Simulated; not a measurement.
# B2Rh4Ce2, PBE: a self-consistent calculation at fixed positions

Program: an electronic-structure code (development build), plane waves with its own PAW datasets. The cell is a known structure type with other elements put in, then strained and with its atoms displaced. It was generated, and needn't be a real material.

## Input

Lengths are in Å, energies in eV and positions fractional. Keys for the starting density, mixing and convergence are left out.

```yaml
crystal:
  lattice:
    - [3.822136, -0.002516, 0.00317]
    - [1.916588, -8.377262, -0.006413]
    - [-0.003191, -0.00367, -3.836201]
  atoms:
    - { symbol: B, position: [0.336485, 0.367792, 0.759647] }
    - { symbol: B, position: [0.662433, 0.643463, 0.235306] }
    - { symbol: Rh, position: [0.762052, 0.517662, 0.729328] }
    - { symbol: Rh, position: [0.256678, 0.506882, 0.250009] }
    - { symbol: Ce, position: [0.105588, 0.803027, 0.763101] }
    - { symbol: Ce, position: [0.912894, 0.1954, 0.279055] }
    - { symbol: Rh, position: [0.457221, 0.094225, 0.75403] }
    - { symbol: Rh, position: [0.539733, 0.914462, 0.248895] }
kpoints:
  mp_grid: { grid: [5, 2, 5], shift: [0.5, 0.5, 0.5] }
magnetization:
  spin_polarized: false
scf:
  occupations: { method: fermi_dirac }
  lower_state_search: "off"
hamiltonian:
  pseudopotentials: { kind: paw }
  xc: pbe
basis:
  ecutwfc: 420
```

## Result

- Free energy: -39079.3508 eV per cell, -4884.9189 eV per atom (its zero depends on the PAW datasets)
- Energy extrapolated to zero smearing: -39079.2070 eV per cell
- Valence electrons: 98
- k-points at the start of the run: 25
- Spin: not polarised

Electrons near each atom are the smooth valence density's integral over a sphere (radii in Å: B 1.15, Rh 1.40, Ce 1.40). The spheres may overlap, only waves up to 11 Å⁻¹ are summed, and the values aren't ionic charges.

| Atom | Electrons |
|---|---|
| B 1 | 2.77 |
| B 2 | 2.93 |
| Rh 3 | 16.59 |
| Rh 4 | 16.59 |
| Ce 5 | 9.49 |
| Ce 6 | 9.48 |
| Rh 7 | 16.69 |
| Rh 8 | 16.69 |

Long-wave Fourier components of the smooth valence density, as its integral over the cell times exp(-iG·r), in electrons:

| h k l | d, Å | Re | Im |
|---|---|---|---|
| 0 1 0 | 8.376 | -1.43 | 1.89 |
| 0 2 0 | 4.188 | 25.7 | -4.76 |
| 0 0 1 | 3.836 | -1.59 | -0.02 |
| 1 1 0 | 3.727 | -16.1 | 0.08 |
| 1 0 0 | 3.725 | -15.4 | -0.87 |
| 0 1 1 | 3.490 | 5.36 | 0.90 |
| 0 1 -1 | 3.485 | -2.37 | 1.51 |
| 1 2 0 | 3.156 | -12.6 | 0.20 |
| 1 -1 0 | 3.152 | -14.4 | -0.28 |
| 0 2 1 | 2.832 | 11.4 | -0.46 |
| 0 2 -1 | 2.826 | -13.1 | 2.01 |
| 0 3 0 | 2.792 | -26.7 | 4.48 |
| 1 0 -1 | 2.675 | 7.39 | -2.81 |
| 1 1 -1 | 2.675 | -7.22 | 4.01 |

This state isn't known to be the ground state.
